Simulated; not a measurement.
# ReSb3, PBE: a self-consistent calculation at fixed positions

Program: an electronic-structure code (development build), plane waves with its own PAW datasets. The cell is a known structure type with other elements put in, then strained and with its atoms displaced. It was generated, and needn't be a real material.

## Input

Lengths are in Å, energies in eV and positions fractional. Keys for the starting density, mixing and convergence are left out.

```yaml
crystal:
  lattice:
    - [5.253081, -0.106659, 0.127855]
    - [-0.106659, 5.249727, 0.018595]
    - [0.127855, 0.018595, 5.338943]
  atoms:
    - { symbol: Re, position: [0.968952, 0.99524, 0.001801] }
    - { symbol: Sb, position: [0.487303, 0.990645, 0.006879] }
    - { symbol: Sb, position: [0.008263, 0.49319, 0.982747] }
    - { symbol: Sb, position: [0.016971, 0.034639, 0.502897] }
kpoints:
  mp_grid: { grid: [4, 4, 4], shift: [0.0, 0.0, 0.0] }
magnetization:
  spin_polarized: false
scf:
  occupations: { method: fermi_dirac }
  lower_state_search: "off"
hamiltonian:
  pseudopotentials: { kind: paw }
  xc: pbe
basis:
  ecutwfc: 420
```

## Result

- Free energy: -30318.1261 eV per cell, -7579.5315 eV per atom (its zero depends on the PAW datasets)
- Energy extrapolated to zero smearing: -30318.0177 eV per cell
- Valence electrons: 60
- k-points at the start of the run: 36
- Spin: not polarised

Electrons near each atom are the smooth valence density's integral over a sphere (radii in Å: Re 1.40, Sb 1.40). The spheres may overlap, only waves up to 11 Å⁻¹ are summed, and the values aren't ionic charges.

| Atom | Electrons |
|---|---|
| Re 1 | 13.74 |
| Sb 2 | 13.08 |
| Sb 3 | 13.06 |
| Sb 4 | 13.03 |

Long-wave Fourier components of the smooth valence density, as its integral over the cell times exp(-iG·r), in electrons:

| h k l | d, Å | Re | Im |
|---|---|---|---|
| 0 0 1 | 5.334 | 24.4 | 0.87 |
| 0 1 0 | 5.246 | 24.1 | -2.07 |
| 1 0 0 | 5.245 | 24.1 | -0.53 |
| 1 0 1 | 3.834 | -0.32 | 3.43 |
| 1 -1 0 | 3.788 | -0.37 | 3.63 |
| 0 1 1 | 3.756 | 0.14 | 1.22 |
| 0 1 -1 | 3.725 | -0.11 | 4.19 |
| 1 0 -1 | 3.652 | -0.52 | 0.07 |
| 1 1 0 | 3.636 | -0.99 | -2.33 |
| 1 -1 1 | 3.131 | -18.9 | 0.60 |
| 1 1 1 | 3.061 | -18.1 | 3.10 |
| 1 -1 -1 | 3.047 | -18.3 | 1.58 |
| 1 1 -1 | 2.950 | -17.7 | 3.99 |
| 0 0 2 | 2.667 | 30.7 | 0.62 |

This state isn't known to be the ground state.
